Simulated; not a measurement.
# LuB2Co3, PBE: a self-consistent calculation at fixed positions

Program: an electronic-structure code (development build), plane waves with its own PAW datasets. The cell is a known structure type with other elements put in, then strained and with its atoms displaced. It was generated, and needn't be a real material.

## Input

Lengths are in Å, energies in eV and positions fractional. Keys for the starting density, mixing and convergence are left out.

```yaml
crystal:
  lattice:
    - [2.578536, 4.435453, -0.011489]
    - [-2.561904, 4.42585, -0.007762]
    - [-0.002255, -0.006723, 3.098027]
  atoms:
    - { symbol: Lu, position: [0.939858, 0.071232, 0.925923] }
    - { symbol: B, position: [0.314609, 0.346336, 0.012481] }
    - { symbol: B, position: [0.680046, 0.688595, 0.959749] }
    - { symbol: Co, position: [0.489168, 0.51613, 0.378233] }
    - { symbol: Co, position: [0.499554, 0.023942, 0.453733] }
    - { symbol: Co, position: [0.063634, 0.482118, 0.514854] }
kpoints:
  mp_grid: { grid: [4, 4, 6], shift: [0.5, 0.0, 0.5] }
magnetization:
  spin_polarized: false
scf:
  occupations: { method: fermi_dirac }
  lower_state_search: "off"
hamiltonian:
  pseudopotentials: { kind: paw }
  xc: pbe
basis:
  ecutwfc: 420
```

## Result

- Free energy: -30424.1861 eV per cell, -5070.6977 eV per atom (its zero depends on the PAW datasets)
- Energy extrapolated to zero smearing: -30424.1211 eV per cell
- Valence electrons: 82
- k-points at the start of the run: 48
- Spin: not polarised

Electrons near each atom are the smooth valence density's integral over a sphere (radii in Å: Lu 1.40, B 1.15, Co 1.39). The spheres may overlap, only waves up to 11 Å⁻¹ are summed, and the values aren't ionic charges.

| Atom | Electrons |
|---|---|
| Lu 1 | 22.99 |
| B 2 | 3.34 |
| B 3 | 2.74 |
| Co 4 | 17.20 |
| Co 5 | 17.22 |
| Co 6 | 17.38 |

Long-wave Fourier components of the smooth valence density, as its integral over the cell times exp(-iG·r), in electrons:

| h k l | d, Å | Re | Im |
|---|---|---|---|
| 1 0 0 | 4.454 | 1.58 | 0.80 |
| 0 1 0 | 4.439 | 1.86 | -11.1 |
| 1 1 0 | 4.431 | 4.05 | 4.67 |
| 0 0 1 | 3.098 | -15.8 | -3.31 |
| 1 -1 0 | 2.570 | 2.41 | 17.6 |
| 2 1 0 | 2.565 | 7.65 | 9.89 |
| 1 2 0 | 2.557 | 4.26 | -5.12 |
| 1 0 -1 | 2.547 | 23.7 | -8.60 |
| 1 1 -1 | 2.544 | 25.5 | -6.42 |
| 0 1 -1 | 2.542 | 17.0 | -13.6 |
| 0 1 1 | 2.539 | 23.2 | 6.00 |
| 1 0 1 | 2.539 | 17.7 | 28.7 |
| 1 1 1 | 2.534 | 26.7 | -4.34 |
| 2 0 0 | 2.227 | 37.0 | 3.41 |

This state isn't known to be the ground state.
